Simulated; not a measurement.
# Bi2Mg2Ba, a composed functional: a self-consistent calculation at fixed positions

Program: an electronic-structure code (development build), plane waves with its own PAW datasets. The cell is a known structure type with other elements put in, at an estimated volume, with no exact symmetry. It was generated, and needn't be a real material.

## Input

Lengths are in Å, energies in eV and positions fractional. Keys for the starting density, mixing and convergence are left out.

```yaml
crystal:
  lattice:
    - [2.39183546, 4.17853122, -0.07438791]
    - [-2.46764497, 4.2223003, -0.02056654]
    - [-0.09103168, -0.09272392, 8.25353281]
  atoms:
    - { symbol: Bi, position: [0.329155, 0.387052, 0.264767] }
    - { symbol: Bi, position: [0.664506, 0.707867, 0.752405] }
    - { symbol: Mg, position: [0.381685, 0.292303, 0.636289] }
    - { symbol: Mg, position: [0.595906, 0.675661, 0.391522] }
    - { symbol: Ba, position: [0.965113, 0.051194, 0.010415] }
kpoints:
  mp_grid: { grid: [4, 4, 2], shift: [0.5, 0.0, 0.0] }
magnetization:
  spin_polarized: false
scf:
  occupations: { method: gaussian, width: 0.1103 }
  lower_state_search: "off"
hamiltonian:
  pseudopotentials: { kind: paw }
  xc:
    exchange: { pbe: { weight: 1.0, kappa: 0.888, mu: 0.1589 } }
    correlation: { pbe: { weight: 1.0, beta: 0.0547 } }
basis:
  ecutwfc: 420
```

## Result

- Free energy: -34332.4817 eV per cell, -6866.4963 eV per atom (its zero depends on the PAW datasets)
- Energy extrapolated to zero smearing: -34332.4817 eV per cell
- Valence electrons: 60
- k-points at the start of the run: 16
- Spin: not polarised

Electrons near each atom are the smooth valence density's integral over a sphere (radii in Å: Bi 1.40, Mg 1.40, Ba 1.40). The spheres may overlap, only waves up to 11 Å⁻¹ are summed, and the values aren't ionic charges.

| Atom | Electrons |
|---|---|
| Bi 1 | 13.07 |
| Bi 2 | 13.06 |
| Mg 3 | 8.87 |
| Mg 4 | 8.92 |
| Ba 5 | 7.37 |

Long-wave Fourier components of the smooth valence density, as the integral over the cell of the density times exp(-iG·r), in electrons:

| h k l | d, Å | Re | Im |
|---|---|---|---|
| 0 0 1 | 8.250 | -6.07 | 0.66 |
| 0 1 0 | 4.239 | -11.4 | 1.06 |
| 1 1 0 | 4.199 | -8.96 | 1.41 |
| 1 0 0 | 4.172 | -17.7 | 0.09 |
| 0 0 2 | 4.125 | -15.1 | 1.48 |
| 0 1 1 | 3.783 | 3.19 | 3.98 |
| 1 1 -1 | 3.777 | 1.33 | 7.09 |
| 1 0 -1 | 3.770 | 24.0 | 2.95 |
| 0 1 -1 | 3.758 | 15.2 | -6.50 |
| 1 1 1 | 3.708 | 14.3 | -7.11 |
| 1 0 1 | 3.678 | 3.50 | 1.02 |
| 1 0 -2 | 2.979 | 17.9 | 4.03 |
| 1 1 -2 | 2.977 | -1.03 | -5.96 |
| 0 1 2 | 2.968 | -1.63 | -4.20 |

This state isn't known to be the ground state.
